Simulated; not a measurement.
# Co6Ir8, r2SCAN +U: a self-consistent calculation at fixed positions

Program: an electronic-structure code (development build), plane waves with its own PAW datasets. The cell is a known structure type with other elements put in, at an estimated volume. It was generated, and needn't be a real material.

## Input

Lengths are in Å, energies in eV and positions fractional. Keys for the starting density, mixing and convergence are left out.

```yaml
crystal:
  lattice:
    - [0.0, 4.56424, 4.56424]
    - [4.56424, 0.0, 4.56424]
    - [4.56424, 4.56424, 0.0]
  atoms:
    - { symbol: Co, position: [0.125, 0.125, 0.125] }
    - { symbol: Co, position: [0.875, 0.875, 0.875] }
    - { symbol: Co, position: [0.5, 0.5, 0.5] }
    - { symbol: Co, position: [0.0, 0.5, 0.5] }
    - { symbol: Co, position: [0.5, 0.5, 0.0] }
    - { symbol: Co, position: [0.5, 0.0, 0.5] }
    - { symbol: Ir, position: [0.2627, 0.2627, 0.2627] }
    - { symbol: Ir, position: [0.2881, 0.7373, 0.7373] }
    - { symbol: Ir, position: [0.2627, 0.2627, 0.7119] }
    - { symbol: Ir, position: [0.7373, 0.2881, 0.7373] }
    - { symbol: Ir, position: [0.7119, 0.2627, 0.2627] }
    - { symbol: Ir, position: [0.7373, 0.7373, 0.7373] }
    - { symbol: Ir, position: [0.2627, 0.7119, 0.2627] }
    - { symbol: Ir, position: [0.7373, 0.7373, 0.2881] }
kpoints:
  mp_grid: { grid: [4, 4, 4], shift: [0.0, 0.0, 0.0] }
magnetization:
  spin_polarized: false
scf:
  occupations: { method: fermi_dirac }
  lower_state_search: "off"
hamiltonian:
  pseudopotentials: { kind: paw }
  xc: r2scan
  hubbard:
    projectors: all-electron-ortho-atomic
    sites:
      - { species: Co, l: d, u: 2.14, j: 0.62 }
      - { species: Ir, l: d, u: 1.5, j: 0.97 }
basis:
  ecutwfc: 500
```

## Result

- Free energy: -126343.1489 eV per cell, -9024.5106 eV per atom (its zero depends on the PAW datasets)
- Energy extrapolated to zero smearing: -126342.7507 eV per cell
- Valence electrons: 238
- k-points at the start of the run: 8
- Spin: not polarised

Electrons near each atom are the smooth valence density's integral over a sphere (radii in Å: Co 1.39, Ir 1.40). The spheres may overlap, only waves up to 11 Å⁻¹ are summed, and the values aren't ionic charges.

| Atom | Electrons |
|---|---|
| Co 1 | 18.07 |
| Co 2 | 18.07 |
| Co 3 | 19.17 |
| Co 4 | 19.17 |
| Co 5 | 19.17 |
| Co 6 | 19.17 |
| Ir 7 | 16.59 |
| Ir 8 | 16.59 |
| Ir 9 | 16.59 |
| Ir 10 | 16.59 |
| Ir 11 | 16.59 |
| Ir 12 | 16.59 |
| Ir 13 | 16.59 |
| Ir 14 | 16.59 |

Eigenvalues of the Hubbard occupation matrices (for one spin):

- Co 1 3d: 0.75 0.75 0.75 0.83 0.83
- Co 2 3d: 0.75 0.75 0.75 0.83 0.83
- Co 3 3d: 0.71 0.71 0.81 0.84 0.84
- Co 4 3d: 0.71 0.71 0.81 0.84 0.84
- Co 5 3d: 0.71 0.71 0.81 0.84 0.84
- Co 6 3d: 0.71 0.71 0.81 0.84 0.84
- Ir 7 5d: 0.76 0.78 0.78 0.85 0.85
- Ir 8 5d: 0.76 0.78 0.78 0.85 0.85
- Ir 9 5d: 0.76 0.78 0.78 0.85 0.85
- Ir 10 5d: 0.76 0.78 0.78 0.85 0.85
- Ir 11 5d: 0.76 0.78 0.78 0.85 0.85
- Ir 12 5d: 0.76 0.78 0.78 0.85 0.85
- Ir 13 5d: 0.76 0.78 0.78 0.85 0.85
- Ir 14 5d: 0.76 0.78 0.78 0.85 0.85

Long-wave Fourier components of the smooth valence density, as its integral over the cell times exp(-iG·r), in electrons:

| h k l | d, Å | Re | Im |
|---|---|---|---|
| 0 0 1 | 5.270 | -22.4 | 0.00 |
| 0 1 0 | 5.270 | -22.4 | 0.00 |
| 1 0 0 | 5.270 | -22.4 | 0.00 |
| 1 1 1 | 5.270 | 22.4 | 0.00 |
| 0 1 -1 | 3.227 | 28.2 | 0.00 |
| 1 0 -1 | 3.227 | 28.2 | 0.00 |
| 1 1 2 | 3.227 | -28.2 | 0.00 |
| 1 2 1 | 3.227 | -28.2 | 0.00 |
| 1 -1 0 | 3.227 | 28.2 | 0.00 |
| 2 1 1 | 3.227 | -28.2 | 0.00 |
| 1 1 -1 | 2.752 | 38.2 | 0.00 |
| 1 2 0 | 2.752 | -38.2 | 0.00 |
| 2 1 0 | 2.752 | -38.2 | 0.00 |
| 2 2 1 | 2.752 | -38.2 | 0.00 |

This state isn't known to be the ground state.
